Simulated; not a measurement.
# AuTb2Si4Al6, r2SCAN: a self-consistent calculation at fixed positions

Program: an electronic-structure code (development build), plane waves with its own PAW datasets. The cell matches entry 4312598 of the Crystallography Open Database, at 1.009 times its volume per atom.

## Input

Lengths are in Å, energies in eV and positions fractional. Keys for the starting density, mixing and convergence are left out.

```yaml
crystal:
  lattice:
    - [2.098252, 3.634278, 0.0]
    - [-2.098252, 3.634278, 0.0]
    - [0.0, -2.422852, 16.869468]
  atoms:
    - { symbol: Au, position: [0.0, 0.0, 0.0] }
    - { symbol: Tb, position: [0.43416, 0.43426, 0.30258] }
    - { symbol: Tb, position: [0.56584, 0.56574, 0.69742] }
    - { symbol: Si, position: [0.13521, 0.13521, 0.40563] }
    - { symbol: Si, position: [0.86479, 0.86479, 0.59437] }
    - { symbol: Al, position: [0.68281, 0.68271, 0.04833] }
    - { symbol: Al, position: [0.31719, 0.31729, 0.95167] }
    - { symbol: Al, position: [0.81467, 0.81457, 0.44391] }
    - { symbol: Al, position: [0.18533, 0.18543, 0.55609] }
    - { symbol: Si, position: [0.73393, 0.73383, 0.20169] }
    - { symbol: Si, position: [0.26607, 0.26617, 0.79831] }
    - { symbol: Al, position: [0.05152, 0.05152, 0.15456] }
    - { symbol: Al, position: [0.94848, 0.94848, 0.84544] }
kpoints:
  mp_grid: { grid: [5, 5, 1], shift: [0.5, 0.5, 0.5] }
magnetization:
  spin_polarized: false
scf:
  occupations: { method: fermi_dirac }
hamiltonian:
  pseudopotentials: { kind: paw }
  xc: r2scan
basis:
  ecutwfc: 500
```

## Result

- Free energy: -38870.7219 eV per cell, -2990.0555 eV per atom (its zero depends on the PAW datasets)
- Energy extrapolated to zero smearing: -38870.5495 eV per cell
- Valence electrons: 91
- k-points at the start of the run: 13 (the crystal's symmetry wasn't imposed)
- Spin: not polarised

Electrons near each atom are the smooth valence density's integral over a sphere (radii in Å: Au 1.40, Tb 1.40, Si 1.40, Al 1.40). The spheres may overlap, only waves up to 11 Å⁻¹ are summed, and the values aren't ionic charges.

| Atom | Electrons |
|---|---|
| Au 1 | 18.32 |
| Tb 2 | 16.83 |
| Tb 3 | 16.83 |
| Si 4 | 3.55 |
| Si 5 | 3.55 |
| Al 6 | 2.26 |
| Al 7 | 2.26 |
| Al 8 | 2.16 |
| Al 9 | 2.16 |
| Si 10 | 3.50 |
| Si 11 | 3.50 |
| Al 12 | 2.12 |
| Al 13 | 2.12 |

Long-wave Fourier components of the smooth valence density, as its integral over the cell times exp(-iG·r), in electrons:

| h k l | d, Å | Re | Im |
|---|---|---|---|
| 0 0 1 | 16.869 | 5.83 | 0.00 |
| 0 0 2 | 8.435 | -7.01 | 0.00 |
| 0 0 3 | 5.623 | 36.8 | 0.00 |
| 0 0 4 | 4.217 | 19.7 | 0.00 |
| 0 1 0 | 3.625 | -6.91 | 0.00 |
| 1 0 0 | 3.625 | -6.90 | 0.00 |
| 1 1 -1 | 3.625 | -6.86 | 0.00 |
| 0 1 -1 | 3.597 | 26.3 | 0.01 |
| 1 0 -1 | 3.597 | 26.3 | -0.01 |
| 1 1 0 | 3.597 | 26.4 | 0.00 |
| 0 1 1 | 3.493 | 11.1 | 0.00 |
| 1 0 1 | 3.493 | 11.1 | 0.00 |
| 1 1 -2 | 3.493 | 11.1 | 0.00 |
| 0 1 -2 | 3.421 | 22.2 | -0.01 |

This state isn't known to be the ground state.
